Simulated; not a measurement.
# Sr2Cu2O4, r2SCAN +U: a self-consistent calculation at fixed positions

Program: an electronic-structure code (development build), plane waves with its own PAW datasets. The cell is strained, with displaced atoms. It was generated, and needn't be a real material.

## Input

Lengths are in Å, energies in eV and positions fractional. Keys for the starting density, mixing and convergence are left out.

```yaml
crystal:
  lattice:
    - [3.563148, -0.012071, 0.012575]
    - [1.809215, -8.254087, 0.021991]
    - [-0.01383, 0.007543, -3.967917]
  atoms:
    - { symbol: Sr, position: [0.300296, 0.300924, 0.745337], spin: 0.0 }
    - { symbol: Sr, position: [0.656561, 0.643691, 0.278021], spin: 0.0 }
    - { symbol: Cu, position: [0.118772, 0.868859, 0.741315], spin: 1.0 }
    - { symbol: Cu, position: [0.938313, 0.130148, 0.207934], spin: -1.0 }
    - { symbol: O, position: [0.972088, 0.10047, 0.800829], spin: 0.0 }
    - { symbol: O, position: [0.037818, 0.873862, 0.223374], spin: 0.0 }
    - { symbol: O, position: [0.23799, 0.652769, 0.782653], spin: 0.0 }
    - { symbol: O, position: [0.809451, 0.359027, 0.249712], spin: 0.0 }
kpoints:
  mp_grid: { grid: [5, 3, 5], shift: [0.5, 0.5, 0.0] }
magnetization:
  spin_polarized: true
scf:
  occupations: { method: fermi_dirac }
hamiltonian:
  pseudopotentials: { kind: paw }
  xc: r2scan
  hubbard: { projectors: atomic, sites: [{ species: Cu, l: d, u_eff: 1.07 }] }
basis:
  ecutwfc: 500
```

## Result

- Free energy: -22649.5399 eV per cell, -2831.1925 eV per atom (its zero depends on the PAW datasets)
- Energy extrapolated to zero smearing: -22649.5260 eV per cell
- Valence electrons: 82
- k-points at the start of the run: 38
- Spin: collinear
- Total spin moment of the cell: about -0.4 μB

Electrons near each atom are the smooth valence density's integral over a sphere (radii in Å: Sr 1.40, Cu 1.40, O 0.95). The spheres may overlap, only waves up to 11 Å⁻¹ are summed, and the values aren't ionic charges. The spin moments are the program's own, from other spheres that don't overlap.

| Atom | Electrons | Spin moment, μB |
|---|---|---|
| Sr 1 | 8.14 | 0.00 |
| Sr 2 | 8.16 | 0.00 |
| Cu 3 | 19.29 | 0.22 |
| Cu 4 | 19.68 | -0.42 |
| O 5 | 5.87 | -0.10 |
| O 6 | 5.63 | -0.03 |
| O 7 | 5.69 | 0.02 |
| O 8 | 5.68 | -0.08 |

Long-wave Fourier components of the smooth valence density, as the integral over the cell of the density times exp(-iG·r), in electrons:

| h k l | d, Å | Re | Im |
|---|---|---|---|
| 0 1 0 | 8.248 | 18.3 | -0.33 |
| 0 2 0 | 4.124 | -10.2 | -1.96 |
| 0 0 1 | 3.968 | 5.63 | 0.25 |
| 0 1 -1 | 3.581 | 18.3 | -6.37 |
| 0 1 1 | 3.570 | -10.1 | -1.04 |
| 1 1 0 | 3.487 | 38.0 | -7.99 |
| 1 0 0 | 3.478 | 32.5 | -5.83 |
| 1 2 0 | 2.999 | 15.9 | 4.29 |
| 1 -1 0 | 2.981 | 11.6 | -0.91 |
| 0 2 -1 | 2.865 | 18.0 | -3.24 |
| 0 2 1 | 2.854 | -17.6 | -7.23 |
| 0 3 0 | 2.749 | -10.8 | 1.99 |
| 1 1 -1 | 2.630 | 20.0 | -1.49 |
| 1 0 -1 | 2.623 | -22.2 | 3.18 |

This state isn't known to be the ground state.
